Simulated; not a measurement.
# Ba2S2, PBE: a self-consistent calculation at fixed positions

Program: an electronic-structure code (development build), plane waves with its own PAW datasets. The cell is a known structure type with other elements put in, at an estimated volume. It was generated, and needn't be a real material.

## Input

Lengths are in Å, energies in eV and positions fractional. Keys for the starting density, mixing and convergence are left out.

```yaml
crystal:
  lattice:
    - [2.240079, 3.879928, 0.0]
    - [-2.240079, 3.879928, 0.0]
    - [0.0, 0.0, 7.15521]
  atoms:
    - { symbol: Ba, position: [0.3333, 0.3334, 0.0] }
    - { symbol: Ba, position: [0.6666, 0.6667, 0.5] }
    - { symbol: S, position: [0.3333, 0.3334, 0.3813] }
    - { symbol: S, position: [0.6666, 0.6667, 0.8813] }
kpoints:
  mp_grid: { grid: [5, 5, 3], shift: [0.0, 0.0, 0.5] }
magnetization:
  spin_polarized: false
scf:
  occupations: { method: fermi_dirac }
  lower_state_search: "off"
hamiltonian:
  pseudopotentials: { kind: paw }
  xc: pbe
basis:
  ecutwfc: 420
```

## Result

- Free energy: -13708.7968 eV per cell, -3427.1992 eV per atom (its zero depends on the PAW datasets)
- Energy extrapolated to zero smearing: -13708.7968 eV per cell
- Valence electrons: 32
- k-points at the start of the run: 18
- Spin: not polarised

Electrons near each atom are the smooth valence density's integral over a sphere (radii in Å: Ba 1.40, S 1.32). The spheres may overlap, only waves up to 11 Å⁻¹ are summed, and the values aren't ionic charges.

| Atom | Electrons |
|---|---|
| Ba 1 | 7.58 |
| Ba 2 | 7.58 |
| S 3 | 5.57 |
| S 4 | 5.57 |

Long-wave Fourier components of the smooth valence density, as its integral over the cell times exp(-iG·r), in electrons:

| h k l | d, Å | Re | Im |
|---|---|---|---|
| 0 1 0 | 3.880 | -9.05 | 0.00 |
| 1 0 0 | 3.880 | -9.05 | 0.00 |
| 1 1 0 | 3.880 | -9.05 | 0.00 |
| 0 0 2 | 3.578 | 9.76 | 7.22 |
| 0 1 1 | 3.411 | -3.96 | -3.18 |
| 0 1 -1 | 3.411 | 3.96 | -3.18 |
| 1 0 1 | 3.411 | -3.96 | -3.18 |
| 1 0 -1 | 3.411 | 3.96 | -3.18 |
| 1 1 1 | 3.411 | 3.96 | 3.18 |
| 1 1 -1 | 3.411 | -3.96 | 3.18 |
| 0 1 2 | 2.630 | -2.84 | -2.02 |
| 0 1 -2 | 2.630 | -2.84 | 2.02 |
| 1 0 2 | 2.630 | -2.84 | -2.02 |
| 1 0 -2 | 2.630 | -2.84 | 2.02 |

This state isn't known to be the ground state.
